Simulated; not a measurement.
# Zn2CuAs2O8, PBE: a self-consistent calculation at fixed positions

Program: an electronic-structure code (development build), plane waves with its own PAW datasets. The cell matches entry 9008119 of the Crystallography Open Database, at 0.993 times its volume per atom.

## Input

Lengths are in Å, energies in eV and positions fractional. Keys for the starting density, mixing and convergence are left out.

```yaml
crystal:
  lattice:
    - [5.07868, 0.0, 0.0]
    - [0.469813, 6.718584, 0.0]
    - [-2.023709, -1.758241, 4.55833]
  atoms:
    - { symbol: Zn, position: [0.2332, 0.1855, 0.742] }
    - { symbol: Zn, position: [0.7668, 0.8145, 0.258] }
    - { symbol: Cu, position: [0.5, 0.5, 0.5] }
    - { symbol: As, position: [0.8607, 0.2785, 0.136] }
    - { symbol: As, position: [0.1393, 0.7215, 0.864] }
    - { symbol: O, position: [0.18, 0.342, 0.123] }
    - { symbol: O, position: [0.82, 0.658, 0.877] }
    - { symbol: O, position: [0.892, 0.116, 0.339] }
    - { symbol: O, position: [0.108, 0.884, 0.661] }
    - { symbol: O, position: [0.65, 0.163, 0.755] }
    - { symbol: O, position: [0.35, 0.837, 0.245] }
    - { symbol: O, position: [0.748, 0.527, 0.283] }
    - { symbol: O, position: [0.252, 0.473, 0.717] }
kpoints:
  mp_grid: { grid: [4, 3, 4], shift: [0.5, 0.5, 0.0] }
magnetization:
  spin_polarized: false
scf:
  occupations: { method: fermi_dirac }
  lower_state_search: "off"
hamiltonian:
  pseudopotentials: { kind: paw }
  xc: pbe
basis:
  ecutwfc: 420
```

## Result

- Free energy: -27509.5376 eV per cell, -2116.1183 eV per atom (its zero depends on the PAW datasets)
- Energy extrapolated to zero smearing: -27509.4784 eV per cell
- Valence electrons: 121
- k-points at the start of the run: 24
- Spin: not polarised

Electrons near each atom are the smooth valence density's integral over a sphere (radii in Å: Zn 1.40, Cu 1.40, As 1.40, O 0.95). The spheres may overlap, only waves up to 11 Å⁻¹ are summed, and the values aren't ionic charges.

| Atom | Electrons |
|---|---|
| Zn 1 | 11.58 |
| Zn 2 | 11.58 |
| Cu 3 | 18.57 |
| As 4 | 16.06 |
| As 5 | 16.06 |
| O 6 | 5.76 |
| O 7 | 5.76 |
| O 8 | 5.74 |
| O 9 | 5.74 |
| O 10 | 5.64 |
| O 11 | 5.64 |
| O 12 | 5.77 |
| O 13 | 5.77 |

Long-wave Fourier components of the smooth valence density, as its integral over the cell times exp(-iG·r), in electrons:

| h k l | d, Å | Re | Im |
|---|---|---|---|
| 0 1 0 | 6.268 | -16.8 | 0.00 |
| 1 0 0 | 4.678 | 7.38 | 0.00 |
| 0 0 1 | 4.558 | -1.69 | 0.00 |
| 0 1 -1 | 4.546 | 8.14 | 0.00 |
| 1 0 -1 | 4.159 | -8.60 | 0.00 |
| 1 1 -1 | 3.972 | 4.87 | 0.00 |
| 1 -1 0 | 3.898 | 12.9 | 0.00 |
| 1 1 0 | 3.616 | 15.9 | 0.00 |
| 0 1 1 | 3.182 | 6.48 | 0.00 |
| 0 2 -1 | 3.170 | -52.7 | 0.00 |
| 0 2 0 | 3.134 | -14.1 | 0.00 |
| 1 -1 -1 | 3.114 | -42.3 | 0.00 |
| 1 2 -1 | 2.888 | 15.4 | 0.00 |
| 1 -1 1 | 2.831 | -7.10 | 0.00 |

This state isn't known to be the ground state.
